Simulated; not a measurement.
# Ba2Cu3Br2O4, PBE: a self-consistent calculation at fixed positions

Program: an electronic-structure code (development build), plane waves with its own PAW datasets. The cell is strained, with displaced atoms. It was generated, and needn't be a real material.

## Input

Lengths are in Å, energies in eV and positions fractional. Keys for the starting density, mixing and convergence are left out.

```yaml
crystal:
  lattice:
    - [0.006551, 5.657506, -0.009007]
    - [5.608467, 0.006551, -0.025834]
    - [2.841455, 2.843863, -7.457322]
  atoms:
    - { symbol: Ba, position: [0.3703, 0.36364, 0.274302] }
    - { symbol: Ba, position: [0.617689, 0.628845, 0.73985] }
    - { symbol: Cu, position: [0.503239, 0.994273, 0.000472] }
    - { symbol: Cu, position: [0.993905, 0.507537, 0.005581] }
    - { symbol: Cu, position: [0.992237, 0.001303, 0.004077] }
    - { symbol: Br, position: [0.755537, 0.251244, 0.496835] }
    - { symbol: Br, position: [0.250393, 0.749544, 0.489682] }
    - { symbol: O, position: [0.244017, 0.262422, 0.993896] }
    - { symbol: O, position: [0.250119, 0.750808, 0.001151] }
    - { symbol: O, position: [0.749807, 0.734097, 0.008747] }
    - { symbol: O, position: [0.744687, 0.254351, 0.998858] }
kpoints:
  mp_grid: { grid: [4, 4, 3], shift: [0.5, 0.0, 0.0] }
magnetization:
  spin_polarized: false
scf:
  occupations: { method: fermi_dirac }
  lower_state_search: "off"
hamiltonian:
  pseudopotentials: { kind: paw }
  xc: pbe
basis:
  ecutwfc: 420
```

## Result

- Free energy: -39616.4538 eV per cell, -3601.4958 eV per atom (its zero depends on the PAW datasets)
- Energy extrapolated to zero smearing: -39616.3924 eV per cell
- Valence electrons: 115
- k-points at the start of the run: 24
- Spin: not polarised

Electrons near each atom are the smooth valence density's integral over a sphere (radii in Å: Ba 1.40, Cu 1.40, Br 1.40, O 0.95). The spheres may overlap, only waves up to 11 Å⁻¹ are summed, and the values aren't ionic charges.

| Atom | Electrons |
|---|---|
| Ba 1 | 7.35 |
| Ba 2 | 7.34 |
| Cu 3 | 18.71 |
| Cu 4 | 18.99 |
| Cu 5 | 18.71 |
| Br 6 | 6.12 |
| Br 7 | 6.12 |
| O 8 | 5.60 |
| O 9 | 5.62 |
| O 10 | 5.64 |
| O 11 | 5.61 |

Long-wave Fourier components of the smooth valence density, as its integral over the cell times exp(-iG·r), in electrons:

| h k l | d, Å | Re | Im |
|---|---|---|---|
| 0 0 1 | 7.440 | 63.1 | -1.69 |
| 1 0 1 | 5.294 | 8.82 | 0.89 |
| 1 0 0 | 5.283 | 7.71 | 1.47 |
| 0 1 1 | 5.264 | 8.08 | 1.57 |
| 0 1 0 | 5.232 | 6.98 | 1.06 |
| 1 1 1 | 3.987 | -14.3 | 0.50 |
| 1 -1 0 | 3.978 | -14.3 | 0.49 |
| 1 0 2 | 3.735 | 25.0 | -0.51 |
| 0 1 2 | 3.732 | 23.2 | 0.84 |
| 1 0 -1 | 3.724 | 22.6 | 3.17 |
| 0 0 2 | 3.720 | 65.7 | -0.63 |
| 0 1 -1 | 3.699 | 21.6 | 1.57 |
| 1 1 2 | 3.527 | -9.43 | 1.30 |
| 1 -1 -1 | 3.514 | -8.29 | -0.38 |

This state isn't known to be the ground state.
